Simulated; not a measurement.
# SmSeAu3, PBE +U with spin-orbit coupling: a self-consistent calculation at fixed positions

Program: an electronic-structure code (development build), plane waves with its own PAW datasets. The cell is a known structure type with other elements put in, at an estimated volume. It was generated, and needn't be a real material.

## Input

Lengths are in Å, energies in eV and positions fractional. Keys for the starting density, mixing and convergence are left out.

```yaml
crystal:
  lattice:
    - [4.681237, 0.0, 0.0]
    - [0.0, 4.681237, 0.0]
    - [0.0, 0.0, 4.681237]
  atoms:
    - { symbol: Sm, position: [0.0, 0.0, 0.0] }
    - { symbol: Se, position: [0.5, 0.5, 0.5] }
    - { symbol: Au, position: [0.0, 0.5, 0.5] }
    - { symbol: Au, position: [0.5, 0.0, 0.5] }
    - { symbol: Au, position: [0.5, 0.5, 0.0] }
kpoints:
  mp_grid: { grid: [4, 4, 4], shift: [0.0, 0.0, 0.0] }
magnetization:
  noncollinear: true
  spin_orbit: true
scf:
  occupations: { method: fermi_dirac }
hamiltonian:
  pseudopotentials: { kind: paw_fr }
  xc: pbe
  hubbard:
    projectors: all-electron-ortho-atomic
    sites: [{ species: Sm, l: f, u_eff: 1.78 }]
basis:
  ecutwfc: 420
```

## Result

- Free energy: -53277.1408 eV per cell, -10655.4282 eV per atom (its zero depends on the PAW datasets)
- Energy extrapolated to zero smearing: -53277.0534 eV per cell
- Valence electrons: 89
- k-points at the start of the run: 10
- Spin: spinor wavefunctions, with every site's spin moment under 0.01 μB

Electrons near each atom are the smooth valence density's integral over a sphere (radii in Å: Sm 1.40, Se 1.40, Au 1.40). The spheres may overlap, only waves up to 11 Å⁻¹ are summed, and the values aren't ionic charges.

| Atom | Electrons |
|---|---|
| Sm 1 | 13.66 |
| Se 2 | 16.10 |
| Au 3 | 18.08 |
| Au 4 | 18.08 |
| Au 5 | 18.08 |

Eigenvalues of the Hubbard occupation matrices (spin and orbital together):

- Sm 1 4f: 0.00 0.00 0.00 0.00 0.01 0.01 0.01 0.01 0.94 0.94 0.94 0.94 0.94 0.94

Long-wave Fourier components of the smooth valence density, as its integral over the cell times exp(-iG·r), in electrons:

| h k l | d, Å | Re | Im |
|---|---|---|---|
| 0 0 1 | 4.681 | -16.7 | 0.00 |
| 0 1 0 | 4.681 | -16.7 | 0.00 |
| 1 0 0 | 4.681 | -16.7 | 0.00 |
| 0 1 1 | 3.310 | 8.19 | 0.00 |
| 0 1 -1 | 3.310 | 8.19 | 0.00 |
| 1 0 1 | 3.310 | 8.19 | 0.00 |
| 1 0 -1 | 3.310 | 8.19 | 0.00 |
| 1 1 0 | 3.310 | 8.19 | 0.00 |
| 1 -1 0 | 3.310 | 8.19 | 0.00 |
| 1 1 1 | 2.703 | 29.4 | 0.00 |
| 1 1 -1 | 2.703 | 29.4 | 0.00 |
| 1 -1 1 | 2.703 | 29.4 | 0.00 |
| 1 -1 -1 | 2.703 | 29.4 | 0.00 |
| 0 0 2 | 2.341 | 42.3 | 0.00 |

A later search on this cell and these settings reached a state 809 meV per atom lower, so the state above isn't the ground state. An open f shell has many self-consistent states, and a run often ends in a higher one.
